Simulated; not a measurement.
# CuHg2Ti, a composed functional: a self-consistent calculation at fixed positions

Program: an electronic-structure code (development build), plane waves with its own PAW datasets. The cell is strained, with displaced atoms. It was generated, and needn't be a real material.

## Input

Lengths are in Å, energies in eV and positions fractional. Keys for the starting density, mixing and convergence are left out.

```yaml
crystal:
  lattice:
    - [-0.057488, 3.070786, 3.046265]
    - [2.962469, -0.042948, 3.031725]
    - [2.944764, 3.03854, -0.025243]
  atoms:
    - { symbol: Cu, position: [0.496869, 0.513426, 0.495629] }
    - { symbol: Hg, position: [0.75911, 0.751362, 0.747126] }
    - { symbol: Hg, position: [0.013293, 0.993207, 0.993638] }
    - { symbol: Ti, position: [0.257666, 0.251545, 0.239479] }
kpoints:
  mp_grid: { grid: [5, 5, 5], shift: [0.5, 0.5, 0.5] }
magnetization:
  spin_polarized: false
scf:
  occupations: { method: fermi_dirac }
  lower_state_search: "off"
hamiltonian:
  pseudopotentials: { kind: paw }
  xc: { exchange: rpbe, correlation: pbe }
basis:
  ecutwfc: 420
```

## Result

- Free energy: -36787.4849 eV per cell, -9196.8712 eV per atom (its zero depends on the PAW datasets)
- Energy extrapolated to zero smearing: -36787.4551 eV per cell
- Valence electrons: 71
- k-points at the start of the run: 63
- Spin: not polarised

Electrons near each atom are the smooth valence density's integral over a sphere (radii in Å: Cu 1.40, Hg 1.40, Ti 1.40). The spheres may overlap, only waves up to 11 Å⁻¹ are summed, and the values aren't ionic charges.

| Atom | Electrons |
|---|---|
| Cu 1 | 18.95 |
| Hg 2 | 19.17 |
| Hg 3 | 19.21 |
| Ti 4 | 11.25 |

Long-wave Fourier components of the smooth valence density, as its integral over the cell times exp(-iG·r), in electrons:

| h k l | d, Å | Re | Im |
|---|---|---|---|
| 1 0 0 | 3.546 | -1.14 | 4.34 |
| 0 1 0 | 3.523 | -1.44 | 7.72 |
| 0 0 1 | 3.496 | -1.26 | 5.93 |
| 1 1 1 | 3.457 | -2.31 | -5.17 |
| 1 0 1 | 3.075 | 7.26 | 0.50 |
| 1 1 0 | 3.051 | 7.27 | -0.20 |
| 0 1 1 | 2.982 | 7.22 | -0.34 |
| 0 1 -1 | 2.170 | 34.7 | -1.96 |
| 1 -1 0 | 2.168 | 34.7 | -0.47 |
| 2 1 1 | 2.162 | 34.6 | -2.06 |
| 1 0 -1 | 2.147 | 34.3 | -2.39 |
| 1 2 1 | 2.119 | 33.7 | -1.57 |
| 1 1 2 | 2.115 | 33.8 | 0.34 |
| 2 0 1 | 1.861 | -4.43 | -3.98 |

This state isn't known to be the ground state.
